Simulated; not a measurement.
# Ni2As2, r2SCAN: a self-consistent calculation at fixed positions

Program: an electronic-structure code (development build), plane waves with its own PAW datasets. The cell is a known structure type with other elements put in, at an estimated volume. It was generated, and needn't be a real material.

## Input

Lengths are in Å, energies in eV and positions fractional. Keys for the starting density, mixing and convergence are left out.

```yaml
crystal:
  lattice:
    - [2.67448499, 2.67448499, 0.0]
    - [-2.67448499, 2.67448499, 0.0]
    - [0.0, 0.0, 5.34896998]
  atoms:
    - { symbol: Ni, position: [0.0, 0.0, 0.0], spin: 2.0 }
    - { symbol: Ni, position: [0.5, 0.5, 0.5], spin: 2.0 }
    - { symbol: As, position: [0.5, 0.0, 0.25] }
    - { symbol: As, position: [0.0, 0.5, 0.75] }
kpoints:
  mp_grid: { grid: [5, 5, 4], shift: [0.0, 0.0, 0.0] }
magnetization:
  spin_polarized: true
scf:
  occupations: { method: fermi_dirac }
hamiltonian:
  pseudopotentials: { kind: paw }
  xc: r2scan
basis:
  ecutwfc: 500
```

## Result

- Free energy: -21419.5238 eV per cell, -5354.8810 eV per atom (its zero depends on the PAW datasets)
- Energy extrapolated to zero smearing: -21419.4623 eV per cell
- Valence electrons: 66
- k-points at the start of the run: 18
- Spin: collinear, with every site's spin moment under 0.01 μB

Electrons near each atom are the smooth valence density's integral over a sphere (radii in Å: Ni 1.38, As 1.40). The spheres may overlap, only waves up to 11 Å⁻¹ are summed, and the values aren't ionic charges.

| Atom | Electrons |
|---|---|
| Ni 1 | 17.81 |
| Ni 2 | 17.81 |
| As 3 | 14.17 |
| As 4 | 14.17 |

Long-wave Fourier components of the smooth valence density, as the integral over the cell of the density times exp(-iG·r), in electrons:

| h k l | d, Å | Re | Im |
|---|---|---|---|
| 0 1 1 | 3.088 | 27.5 | -20.4 |
| 0 1 -1 | 3.088 | 27.5 | 20.4 |
| 1 0 1 | 3.088 | 27.5 | 20.4 |
| 1 0 -1 | 3.088 | 27.5 | -20.4 |
| 0 0 2 | 2.675 | 7.12 | 0.00 |
| 1 1 0 | 2.675 | 7.12 | 0.00 |
| 1 -1 0 | 2.675 | 7.12 | 0.00 |
| 0 2 0 | 1.891 | 33.5 | 0.00 |
| 1 1 2 | 1.891 | 33.5 | 0.00 |
| 1 1 -2 | 1.891 | 33.5 | 0.00 |
| 1 -1 2 | 1.891 | 33.5 | 0.00 |
| 1 -1 -2 | 1.891 | 33.5 | 0.00 |
| 2 0 0 | 1.891 | 33.5 | 0.00 |
| 0 1 3 | 1.613 | 17.0 | 11.1 |

This state isn't known to be the ground state.
